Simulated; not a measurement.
# CeAu2In, a composed functional: a self-consistent calculation at fixed positions

Program: an electronic-structure code (development build), plane waves with its own PAW datasets. The cell matches entry 1510379 of the Crystallography Open Database, at 0.998 times its volume per atom.

## Input

Lengths are in Å, energies in eV and positions fractional. Keys for the starting density, mixing and convergence are left out.

```yaml
crystal:
  lattice:
    - [0.0, 3.542886, 3.542886]
    - [3.542886, 0.0, 3.542886]
    - [3.542886, 3.542886, 0.0]
  atoms:
    - { symbol: Ce, position: [0.0, 0.0, 0.0] }
    - { symbol: Au, position: [0.25, 0.25, 0.25] }
    - { symbol: Au, position: [0.75, 0.75, 0.75] }
    - { symbol: In, position: [0.5, 0.5, 0.5] }
kpoints:
  mp_grid: { grid: [5, 5, 5], shift: [0.0, 0.0, 0.0] }
magnetization:
  spin_polarized: false
scf:
  occupations: { method: fermi_dirac }
  lower_state_search: "off"
hamiltonian:
  pseudopotentials: { kind: paw }
  xc:
    exchange: { pbe: { weight: 1.0, kappa: 0.453, mu: 0.1724 } }
    correlation: { pbe: { weight: 1.0, beta: 0.0611 } }
basis:
  ecutwfc: 420
```

## Result

- Free energy: -38204.0753 eV per cell, -9551.0188 eV per atom (its zero depends on the PAW datasets)
- Energy extrapolated to zero smearing: -38203.9708 eV per cell
- Valence electrons: 63
- k-points at the start of the run: 10
- Spin: not polarised

Electrons near each atom are the smooth valence density's integral over a sphere (radii in Å: Ce 1.40, Au 1.40, In 1.40). The spheres may overlap, only waves up to 11 Å⁻¹ are summed, and the values aren't ionic charges.

| Atom | Electrons |
|---|---|
| Ce 1 | 9.34 |
| Au 2 | 17.86 |
| Au 3 | 17.86 |
| In 4 | 11.43 |

Long-wave Fourier components of the smooth valence density, as its integral over the cell times exp(-iG·r), in electrons:

| h k l | d, Å | Re | Im |
|---|---|---|---|
| 0 1 0 | 4.091 | -2.55 | 0.00 |
| 1 0 0 | 4.091 | -2.55 | 0.00 |
| 1 1 1 | 4.091 | -2.55 | 0.00 |
| 0 0 1 | 4.091 | -2.55 | 0.00 |
| 1 1 0 | 3.543 | -12.2 | 0.00 |
| 0 1 1 | 3.543 | -12.2 | 0.00 |
| 1 0 1 | 3.543 | -12.2 | 0.00 |
| 1 -1 0 | 2.505 | 28.8 | 0.00 |
| 1 2 1 | 2.505 | 28.8 | 0.00 |
| 2 1 1 | 2.505 | 28.8 | 0.00 |
| 0 1 -1 | 2.505 | 28.8 | 0.00 |
| 1 0 -1 | 2.505 | 28.8 | 0.00 |
| 1 1 2 | 2.505 | 28.8 | 0.00 |
| 0 2 1 | 2.136 | -3.22 | 0.00 |

This state isn't known to be the ground state.
